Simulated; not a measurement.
# Sb2PrNi2, a composed functional: a self-consistent calculation at fixed positions

Program: an electronic-structure code (development build), plane waves with its own PAW datasets. The cell matches entry 1538982 of the Crystallography Open Database, at 1.019 times its volume per atom.

## Input

Lengths are in Å, energies in eV and positions fractional. Keys for the starting density, mixing and convergence are left out.

```yaml
crystal:
  lattice:
    - [0.0, 4.39439, 0.0]
    - [4.39439, 0.0, 0.0]
    - [2.197195, 2.197195, -4.983059]
  atoms:
    - { symbol: Sb, position: [0.375, 0.375, 0.25] }
    - { symbol: Sb, position: [0.625, 0.625, 0.75] }
    - { symbol: Pr, position: [0.0, 0.0, 0.0] }
    - { symbol: Ni, position: [0.75, 0.25, 0.5] }
    - { symbol: Ni, position: [0.25, 0.75, 0.5] }
kpoints:
  mp_grid: { grid: [5, 5, 4], shift: [0.5, 0.5, 0.0] }
magnetization:
  spin_polarized: false
scf:
  occupations: { method: gaussian, width: 0.0304 }
  lower_state_search: standard
hamiltonian:
  pseudopotentials: { kind: paw }
  xc: { exchange: r2scan, correlation: pbesol }
basis:
  ecutwfc: 500
```

## Result

- Free energy: -31676.3100 eV per cell, -6335.2620 eV per atom (its zero depends on the PAW datasets)
- Energy extrapolated to zero smearing: -31676.3091 eV per cell
- Valence electrons: 79
- k-points at the start of the run: 51 (the crystal's symmetry wasn't imposed)
- Spin: not polarised

Electrons near each atom are the smooth valence density's integral over a sphere (radii in Å: Sb 1.40, Pr 1.40, Ni 1.38). The spheres may overlap, only waves up to 11 Å⁻¹ are summed, and the values aren't ionic charges.

| Atom | Electrons |
|---|---|
| Sb 1 | 13.55 |
| Sb 2 | 13.55 |
| Pr 3 | 10.44 |
| Ni 4 | 17.84 |
| Ni 5 | 17.84 |

Long-wave Fourier components of the smooth valence density, as the integral over the cell of the density times exp(-iG·r), in electrons:

| h k l | d, Å | Re | Im |
|---|---|---|---|
| 0 0 1 | 4.983 | -23.2 | 0.00 |
| 0 1 0 | 4.021 | -7.60 | 0.00 |
| 0 1 1 | 4.021 | -7.60 | 0.00 |
| 1 0 0 | 4.021 | -7.60 | 0.00 |
| 1 0 1 | 4.021 | -7.60 | 0.00 |
| 1 1 1 | 3.107 | -3.78 | 0.00 |
| 1 -1 0 | 3.107 | -3.78 | 0.00 |
| 0 1 2 | 2.650 | 15.8 | 0.00 |
| 0 1 -1 | 2.650 | 15.8 | 0.00 |
| 1 0 2 | 2.650 | 15.8 | 0.00 |
| 1 0 -1 | 2.650 | 15.8 | 0.00 |
| 1 1 0 | 2.637 | 30.1 | 0.00 |
| 1 1 2 | 2.637 | 30.1 | 0.00 |
| 1 -1 1 | 2.637 | 30.1 | 0.00 |

This state isn't known to be the ground state. Spin polarisation was switched off, and a magnetic state may lie much lower.
